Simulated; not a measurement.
# Y2Ge2Sm2S8, r2SCAN: a self-consistent calculation at fixed positions

Program: an electronic-structure code (development build), plane waves with its own PAW datasets. The cell is a known structure type with other elements put in, at an estimated volume. It was generated, and needn't be a real material.

## Input

Lengths are in Å, energies in eV and positions fractional. Keys for the starting density, mixing and convergence are left out.

```yaml
crystal:
  lattice:
    - [6.411991, 0.0, 0.0]
    - [0.0, 6.624461, 0.0]
    - [-2.664607, 0.0, 8.16685]
  atoms:
    - { symbol: "Y", position: [0.23042, 0.48217, 0.55148] }
    - { symbol: "Y", position: [0.76958, 0.98217, 0.44852] }
    - { symbol: Ge, position: [0.77893, 0.51702, 0.67611] }
    - { symbol: Ge, position: [0.22107, 0.01702, 0.32389] }
    - { symbol: Sm, position: [0.26569, 0.5009, 0.06317] }
    - { symbol: Sm, position: [0.73431, 0.0009, 0.93683] }
    - { symbol: S, position: [0.5771, 0.5186, 0.83662] }
    - { symbol: S, position: [0.4229, 0.0186, 0.16338] }
    - { symbol: S, position: [0.0282, 0.75584, 0.7201] }
    - { symbol: S, position: [0.9718, 0.25584, 0.2799] }
    - { symbol: S, position: [0.9861, 0.24658, 0.70269] }
    - { symbol: S, position: [0.0139, 0.74658, 0.29731] }
    - { symbol: S, position: [0.56673, 0.5804, 0.42636] }
    - { symbol: S, position: [0.43327, 0.0804, 0.57364] }
kpoints:
  mp_grid: { grid: [3, 3, 3], shift: [0.0, 0.5, 0.5] }
magnetization:
  spin_polarized: false
scf:
  occupations: { method: fermi_dirac, width: 0.0274 }
  lower_state_search: standard
hamiltonian:
  pseudopotentials: { kind: paw }
  xc: r2scan
basis:
  ecutwfc: 500
```

## Result

- Free energy: -40096.4621 eV per cell, -2864.0330 eV per atom (its zero depends on the PAW datasets)
- Energy extrapolated to zero smearing: -40096.4506 eV per cell
- Valence electrons: 130
- k-points at the start of the run: 10
- Spin: not polarised

Electrons near each atom are the smooth valence density's integral over a sphere (radii in Å: Y 1.40, Ge 1.40, Sm 1.40, S 1.32). The spheres may overlap, only waves up to 11 Å⁻¹ are summed, and the values aren't ionic charges.

| Atom | Electrons |
|---|---|
| Y 1 | 8.81 |
| Y 2 | 8.81 |
| Ge 3 | 13.61 |
| Ge 4 | 13.61 |
| Sm 5 | 13.63 |
| Sm 6 | 13.63 |
| S 7 | 5.46 |
| S 8 | 5.46 |
| S 9 | 5.45 |
| S 10 | 5.45 |
| S 11 | 5.46 |
| S 12 | 5.46 |
| S 13 | 5.47 |
| S 14 | 5.47 |

Long-wave Fourier components of the smooth valence density, as its integral over the cell times exp(-iG·r), in electrons:

| h k l | d, Å | Re | Im |
|---|---|---|---|
| 0 0 1 | 8.167 | -12.9 | 0.00 |
| 1 0 0 | 6.096 | 5.84 | 0.00 |
| 1 0 -1 | 5.828 | 20.0 | 0.00 |
| 0 1 1 | 5.145 | -0.81 | -20.5 |
| 0 1 -1 | 5.145 | 0.81 | 20.5 |
| 1 1 0 | 4.486 | -3.82 | 8.39 |
| 1 -1 0 | 4.486 | 3.82 | 8.39 |
| 1 1 -1 | 4.376 | 4.81 | 19.3 |
| 1 -1 -1 | 4.376 | -4.81 | 19.3 |
| 1 0 1 | 4.289 | -31.4 | 0.00 |
| 0 0 2 | 4.083 | 0.42 | 0.00 |
| 1 0 -2 | 4.017 | -5.00 | 0.00 |
| 1 1 1 | 3.600 | 1.92 | 15.1 |
| 1 -1 1 | 3.600 | -1.92 | 15.1 |

This state isn't known to be the ground state.
